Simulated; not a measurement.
# B3C2Y2AuGd, PBEsol +U: a self-consistent calculation at fixed positions

Program: an electronic-structure code (development build), plane waves with its own PAW datasets. The cell is a stack of two films. It was generated, and needn't be a real material.

## Input

Lengths are in Å, energies in eV and positions fractional. Keys for the starting density, mixing and convergence are left out.

```yaml
crystal:
  lattice:
    - [3.464629, 0.008773, 0.004312]
    - [-0.009056, -3.566758, 0.016354]
    - [0.01322, -0.048571, 10.657534]
  atoms:
    - { symbol: B, position: [0.606354, 0.97573, 0.06606] }
    - { symbol: C, position: [0.092375, 0.977566, 0.559253] }
    - { symbol: C, position: [0.576791, 0.971283, 0.20442] }
    - { symbol: B, position: [0.088994, 0.964916, 0.423157] }
    - { symbol: B, position: [0.612735, 0.977317, 0.337034] }
    - { symbol: "Y", position: [0.079034, 0.494949, 0.238437] }
    - { symbol: "Y", position: [0.585616, 0.452958, 0.528551] }
    - { symbol: Au, position: [0.194658, 0.090013, 0.72405] }
    - { symbol: Gd, position: [0.660367, 0.599275, 0.883975] }
kpoints:
  mp_grid: { grid: [5, 5, 2], shift: [0.5, 0.0, 0.5] }
magnetization:
  spin_polarized: true
scf:
  occupations: { method: fermi_dirac }
hamiltonian:
  pseudopotentials: { kind: paw }
  xc: pbesol
  hubbard:
    projectors: all-electron-ortho-atomic
    sites: [{ species: Gd, l: f, u_eff: 7.21 }]
basis:
  ecutwfc: 420
```

## Result

- Free energy: -30778.2947 eV per cell, -3419.8105 eV per atom (its zero depends on the PAW datasets)
- Energy extrapolated to zero smearing: -30778.2358 eV per cell
- Valence electrons: 76
- k-points at the start of the run: 25
- Spin: collinear
- Total spin moment of the cell: about 7.3 μB

Electrons near each atom are the smooth valence density's integral over a sphere (radii in Å: B 1.15, C 1.06, Y 1.40, Au 1.40, Gd 1.40). The spheres may overlap, only waves up to 11 Å⁻¹ are summed, and the values aren't ionic charges. The spin moments are the program's own, from other spheres that don't overlap.

| Atom | Electrons | Spin moment, μB |
|---|---|---|
| B 1 | 3.03 | 0.00 |
| C 2 | 4.32 | -0.01 |
| C 3 | 4.36 | 0.00 |
| B 4 | 3.42 | 0.00 |
| B 5 | 3.49 | 0.00 |
| Y 6 | 9.10 | 0.00 |
| Y 7 | 9.16 | 0.00 |
| Au 8 | 18.33 | -0.02 |
| Gd 9 | 15.80 | 6.94 |

Eigenvalues of the Hubbard occupation matrices (spin up; spin down):

- Gd 9 4f: 1.00 1.00 1.00 1.00 1.00 1.00 1.00; 0.00 0.00 0.00 0.00 0.00 0.00 0.01

Long-wave Fourier components of the smooth valence density, as its integral over the cell times exp(-iG·r), in electrons:

| h k l | d, Å | Re | Im |
|---|---|---|---|
| 0 0 1 | 10.657 | -3.45 | 13.8 |
| 0 0 2 | 5.329 | -12.5 | 3.47 |
| 0 1 0 | 3.567 | 0.07 | -0.53 |
| 0 0 3 | 3.552 | -8.66 | 8.14 |
| 1 0 0 | 3.465 | -3.02 | -1.21 |
| 0 1 1 | 3.392 | -2.47 | 12.6 |
| 0 1 -1 | 3.373 | -9.14 | 2.18 |
| 1 0 1 | 3.297 | 0.43 | 6.79 |
| 1 0 -1 | 3.292 | -9.02 | 10.5 |
| 0 1 2 | 2.977 | -17.1 | -5.04 |
| 0 1 -2 | 2.951 | -0.53 | 15.8 |
| 1 0 2 | 2.908 | -20.4 | 8.75 |
| 1 0 -2 | 2.901 | 1.94 | 19.0 |
| 0 0 4 | 2.664 | 6.98 | 5.45 |

This state isn't known to be the ground state.
